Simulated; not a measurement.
# BaCaOsO6, HSE06: a self-consistent calculation at fixed positions

Program: an electronic-structure code (development build), plane waves with its own PAW datasets. The cell is a crystal's, with a point defect. It was generated, and needn't be a real material.

## Input

Lengths are in Å, energies in eV and positions fractional. Keys for the starting density, mixing and convergence are left out.

```yaml
crystal:
  lattice:
    - [0.001187, 4.216157, 4.198041]
    - [4.225786, -0.000732, 4.19996]
    - [4.228113, 4.220403, -0.003059]
  atoms:
    - { symbol: Ba, position: [0.734373, 0.775991, 0.76424] }
    - { symbol: Ca, position: [0.519212, 0.508145, 0.480259] }
    - { symbol: Os, position: [0.010562, 3.1e-05, 0.978076] }
    - { symbol: O, position: [0.7543, 0.226192, 0.248228] }
    - { symbol: O, position: [0.235355, 0.79275, 0.230656] }
    - { symbol: O, position: [0.205601, 0.814477, 0.777038] }
    - { symbol: O, position: [0.770231, 0.219104, 0.750172] }
    - { symbol: O, position: [0.224198, 0.216853, 0.798545] }
    - { symbol: O, position: [0.78604, 0.773712, 0.211744] }
kpoints:
  mp_grid: { grid: [2, 2, 2], shift: [0, 0, 0] }
magnetization:
  spin_polarized: false
scf:
  occupations: { method: gaussian, width: 0.071 }
hamiltonian:
  pseudopotentials: { kind: paw }
  xc: hse06
total_charge: -1
basis:
  ecutwfc: 420
```

## Result

The hybrid ran on the mesh above. Its free energy and density were then corrected to a 4×4×4 mesh, by adding the change that a PBE run showed between the two meshes.

- Free energy: -22553.3177 eV per cell, -2505.9242 eV per atom (its zero depends on the PAW datasets)
- Valence electrons: 73
- k-points at the start of the run: 8
- Spin: not polarised

Electrons near each atom are the smooth valence density's integral over a sphere (radii in Å: Ba 1.40, Ca 1.40, Os 1.40, O 0.95). The spheres may overlap, only waves up to 11 Å⁻¹ are summed, and the values aren't ionic charges.

| Atom | Electrons |
|---|---|
| Ba 1 | 7.36 |
| Ca 2 | 8.75 |
| Os 3 | 16.35 |
| O 4 | 5.67 |
| O 5 | 5.67 |
| O 6 | 5.97 |
| O 7 | 5.71 |
| O 8 | 5.76 |
| O 9 | 5.75 |

Long-wave Fourier components of the smooth valence density, as its integral over the cell times exp(-iG·r), in electrons:

| h k l | d, Å | Re | Im |
|---|---|---|---|
| 0 0 1 | 4.871 | 9.71 | 6.46 |
| 0 1 0 | 4.867 | 13.1 | 5.89 |
| 1 1 1 | 4.866 | 6.33 | -5.31 |
| 1 0 0 | 4.864 | 8.96 | 6.60 |
| 0 1 1 | 4.226 | 24.5 | 5.70 |
| 1 0 1 | 4.219 | 23.3 | 0.15 |
| 1 1 0 | 4.200 | 23.9 | -2.15 |
| 1 1 2 | 2.987 | 8.70 | 1.63 |
| 1 -1 0 | 2.985 | 9.98 | -2.89 |
| 1 0 -1 | 2.980 | 9.62 | -5.01 |
| 1 2 1 | 2.979 | 9.58 | 0.44 |
| 0 1 -1 | 2.978 | 9.51 | -2.48 |
| 2 1 1 | 2.975 | 8.81 | 0.00 |
| 0 1 2 | 2.548 | 0.04 | -0.27 |

This state isn't known to be the ground state.
